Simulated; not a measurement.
# Au2Pr2, PBE +U: a self-consistent calculation at fixed positions

Program: an electronic-structure code (development build), plane waves with its own PAW datasets. The cell is a known structure type with other elements put in, at an estimated volume. It was generated, and needn't be a real material.

## Input

Lengths are in Å, energies in eV and positions fractional. Keys for the starting density, mixing and convergence are left out.

```yaml
crystal:
  lattice:
    - [3.689245, 0.0, 0.0]
    - [0.0, 3.689245, 0.0]
    - [0.0, 0.0, 7.37849]
  atoms:
    - { symbol: Au, position: [0.0, 0.0, 0.0] }
    - { symbol: Au, position: [0.0, 0.0, 0.5] }
    - { symbol: Pr, position: [0.5, 0.5, 0.25], spin: 2.0 }
    - { symbol: Pr, position: [0.5, 0.5, 0.75], spin: 2.0 }
kpoints:
  mp_grid: { grid: [5, 5, 3], shift: [0.0, 0.0, 0.5] }
magnetization:
  spin_polarized: true
  magnetic_field: 85.5
scf:
  occupations: { method: gaussian, width: 0.2839 }
hamiltonian:
  pseudopotentials: { kind: paw }
  xc: pbe
  hubbard:
    projectors: all-electron-ortho-atomic
    sites: [{ species: Pr, l: f, u_eff: 6.07 }]
basis:
  ecutwfc: 420
```

## Result

- Free energy: -40169.4656 eV per cell, -10042.3664 eV per atom (its zero depends on the PAW datasets)
- Energy extrapolated to zero smearing: -40169.3989 eV per cell
- Valence electrons: 64
- k-points at the start of the run: 38 (the crystal's symmetry wasn't imposed)
- Spin: collinear
- Total spin moment of the cell: about 4.6 μB

Electrons near each atom are the smooth valence density's integral over a sphere (radii in Å: Au 1.40, Pr 1.40). The spheres may overlap, only waves up to 11 Å⁻¹ are summed, and the values aren't ionic charges. The spin moments are the program's own, from other spheres that don't overlap.

| Atom | Electrons | Spin moment, μB |
|---|---|---|
| Au 1 | 17.88 | 0.02 |
| Au 2 | 17.88 | 0.02 |
| Pr 3 | 10.37 | 2.10 |
| Pr 4 | 10.37 | 2.10 |

Long-wave Fourier components of the smooth valence density, as its integral over the cell times exp(-iG·r), in electrons:

| h k l | d, Å | Re | Im |
|---|---|---|---|
| 0 0 2 | 3.689 | 13.2 | 0.00 |
| 0 1 0 | 3.689 | 13.1 | 0.00 |
| 1 0 0 | 3.689 | 13.1 | 0.00 |
| 0 1 2 | 2.609 | 29.2 | 0.00 |
| 0 1 -2 | 2.609 | 29.2 | 0.00 |
| 1 0 2 | 2.609 | 29.2 | 0.00 |
| 1 0 -2 | 2.609 | 29.2 | 0.00 |
| 1 1 0 | 2.609 | 29.2 | 0.00 |
| 1 -1 0 | 2.609 | 29.2 | 0.00 |
| 1 1 2 | 2.130 | 9.55 | 0.00 |
| 1 1 -2 | 2.130 | 9.55 | 0.00 |
| 1 -1 2 | 2.130 | 9.55 | 0.00 |
| 1 -1 -2 | 2.130 | 9.55 | 0.00 |
| 0 0 4 | 1.845 | 15.8 | 0.00 |

This state isn't known to be the ground state. An open f shell has many self-consistent states, and a run often ends in a higher one.
